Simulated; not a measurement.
# DyNb, PBE with spin-orbit coupling: a self-consistent calculation at fixed positions

Program: an electronic-structure code (development build), plane waves with its own PAW datasets. The cell is a known structure type with other elements put in, at an estimated volume. It was generated, and needn't be a real material.

## Input

Lengths are in Å, energies in eV and positions fractional. Keys for the starting density, mixing and convergence are left out.

```yaml
crystal:
  lattice:
    - [0.0, 2.88045898, 2.88045898]
    - [2.88045898, 0.0, 2.88045898]
    - [2.88045898, 2.88045898, 0.0]
  atoms:
    - { symbol: Dy, position: [0.0, 0.0, 0.0], spin: 5, spin_axis: [-0.99316, -0.05623, -0.10237] }
    - { symbol: Nb, position: [0.5, 0.5, 0.5], spin: 1, spin_axis: [-0.99316, -0.05623, -0.10237] }
kpoints:
  mp_grid: { grid: [5, 5, 5], shift: [0.0, 0.0, 0.0] }
magnetization:
  noncollinear: true
  spin_orbit: true
scf:
  occupations: { method: fermi_dirac }
hamiltonian:
  pseudopotentials: { kind: paw_fr }
  xc: pbe
basis:
  ecutwfc: 420
```

## Result

- Free energy: -15168.2544 eV per cell, -7584.1272 eV per atom (its zero depends on the PAW datasets)
- Energy extrapolated to zero smearing: -15168.1494 eV per cell
- Valence electrons: 33
- k-points at the start of the run: 63
- Spin: spinor wavefunctions
- Total spin moment of the cell: about (-4.3, -0.1, 0.0) μB

Electrons near each atom are the smooth valence density's integral over a sphere (radii in Å: Dy 1.40, Nb 1.40). The spheres may overlap, only waves up to 11 Å⁻¹ are summed, and the values aren't ionic charges. The spin moments are the program's own, under a smooth weight round each atom that overlaps its neighbours', so an atom can show some of a neighbour's spin and they needn't add up to the total.

| Atom | Electrons | Spin moment (x, y, z), μB |
|---|---|---|
| Dy 1 | 18.12 | -4.49, -0.15, -0.04 |
| Nb 2 | 11.38 | 0.23, 0.01, 0.00 |

Long-wave Fourier components of the smooth valence density, as its integral over the cell times exp(-iG·r), in electrons:

| h k l | d, Å | Re | Im |
|---|---|---|---|
| 0 0 1 | 3.326 | 5.93 | 0.00 |
| 0 1 0 | 3.326 | 5.93 | 0.00 |
| 1 0 0 | 3.326 | 5.93 | 0.00 |
| 1 1 1 | 3.326 | 5.93 | 0.00 |
| 0 1 1 | 2.881 | 18.6 | 0.00 |
| 1 0 1 | 2.881 | 18.6 | 0.00 |
| 1 1 0 | 2.881 | 18.6 | 0.00 |
| 0 1 -1 | 2.037 | 12.6 | 0.00 |
| 1 0 -1 | 2.037 | 12.6 | 0.00 |
| 1 1 2 | 2.037 | 12.6 | 0.00 |
| 1 2 1 | 2.037 | 12.6 | 0.00 |
| 1 -1 0 | 2.037 | 12.6 | 0.00 |
| 2 1 1 | 2.037 | 12.6 | 0.00 |
| 0 1 2 | 1.737 | 4.23 | 0.00 |

This state isn't known to be the ground state. An open f shell has many self-consistent states, and a run often ends in a higher one.
